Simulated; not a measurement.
# Pt3Ce3Mg3, PBE: a self-consistent calculation at fixed positions

Program: an electronic-structure code (development build), plane waves with its own PAW datasets. The cell matches entry 1534567 of the Crystallography Open Database, at 1.029 times its volume per atom.

## Input

Lengths are in Å, energies in eV and positions fractional. Keys for the starting density, mixing and convergence are left out.

```yaml
crystal:
  lattice:
    - [7.62238566, 0.0, 0.0]
    - [-3.81119283, 6.60118467, 0.0]
    - [0.0, 0.0, 4.17776434]
  atoms:
    - { symbol: Pt, position: [0.0, 0.0, 0.0] }
    - { symbol: Ce, position: [0.41444, 0.0, 0.0] }
    - { symbol: Ce, position: [0.58556, 0.58556, 0.0] }
    - { symbol: Ce, position: [0.0, 0.41444, 0.0] }
    - { symbol: Mg, position: [0.7612, 0.0, 0.5] }
    - { symbol: Mg, position: [0.2388, 0.2388, 0.5] }
    - { symbol: Mg, position: [0.0, 0.7612, 0.5] }
    - { symbol: Pt, position: [0.6667, 0.3333, 0.5] }
    - { symbol: Pt, position: [0.3333, 0.6667, 0.5] }
kpoints:
  mp_grid: { grid: [3, 3, 4], shift: [0.0, 0.0, 0.0] }
magnetization:
  spin_polarized: true
scf:
  occupations: { method: fermi_dirac }
hamiltonian:
  pseudopotentials: { kind: paw }
  xc: pbe
basis:
  ecutwfc: 420
```

## Result

- Free energy: -63074.9714 eV per cell, -7008.3302 eV per atom (its zero depends on the PAW datasets)
- Energy extrapolated to zero smearing: -63074.6266 eV per cell
- Valence electrons: 120
- k-points at the start of the run: 12
- Spin: collinear
- Total spin moment of the cell: about 2.4 μB

Electrons near each atom are the smooth valence density's integral over a sphere (radii in Å: Pt 1.40, Ce 1.40, Mg 1.40). The spheres may overlap, only waves up to 11 Å⁻¹ are summed, and the values aren't ionic charges. The spin moments are the program's own, from other spheres that don't overlap.

| Atom | Electrons | Spin moment, μB |
|---|---|---|
| Pt 1 | 17.00 | -0.01 |
| Ce 2 | 9.30 | 0.70 |
| Ce 3 | 9.30 | 0.70 |
| Ce 4 | 9.30 | 0.70 |
| Mg 5 | 9.05 | 0.01 |
| Mg 6 | 9.05 | 0.01 |
| Mg 7 | 9.05 | 0.01 |
| Pt 8 | 16.95 | -0.02 |
| Pt 9 | 16.95 | -0.02 |

Long-wave Fourier components of the smooth valence density, as its integral over the cell times exp(-iG·r), in electrons:

| h k l | d, Å | Re | Im |
|---|---|---|---|
| 1 0 0 | 6.601 | 3.53 | 0.00 |
| 0 1 0 | 6.601 | 3.53 | 0.00 |
| 1 -1 0 | 6.601 | 3.51 | 0.00 |
| 0 0 1 | 4.178 | -17.0 | 0.00 |
| 1 1 0 | 3.811 | 24.7 | 2.42 |
| 2 -1 0 | 3.811 | 24.7 | -2.42 |
| 1 -2 0 | 3.811 | 24.7 | 2.42 |
| 0 1 1 | 3.530 | 12.1 | 0.00 |
| 0 1 -1 | 3.530 | 12.1 | 0.00 |
| 1 0 1 | 3.530 | 12.1 | 0.00 |
| 1 0 -1 | 3.530 | 12.1 | 0.00 |
| 1 -1 1 | 3.530 | 12.1 | 0.00 |
| 1 -1 -1 | 3.530 | 12.1 | 0.00 |
| 2 0 0 | 3.301 | 3.10 | 0.00 |

This state isn't known to be the ground state. An open f shell has many self-consistent states, and a run often ends in a higher one.
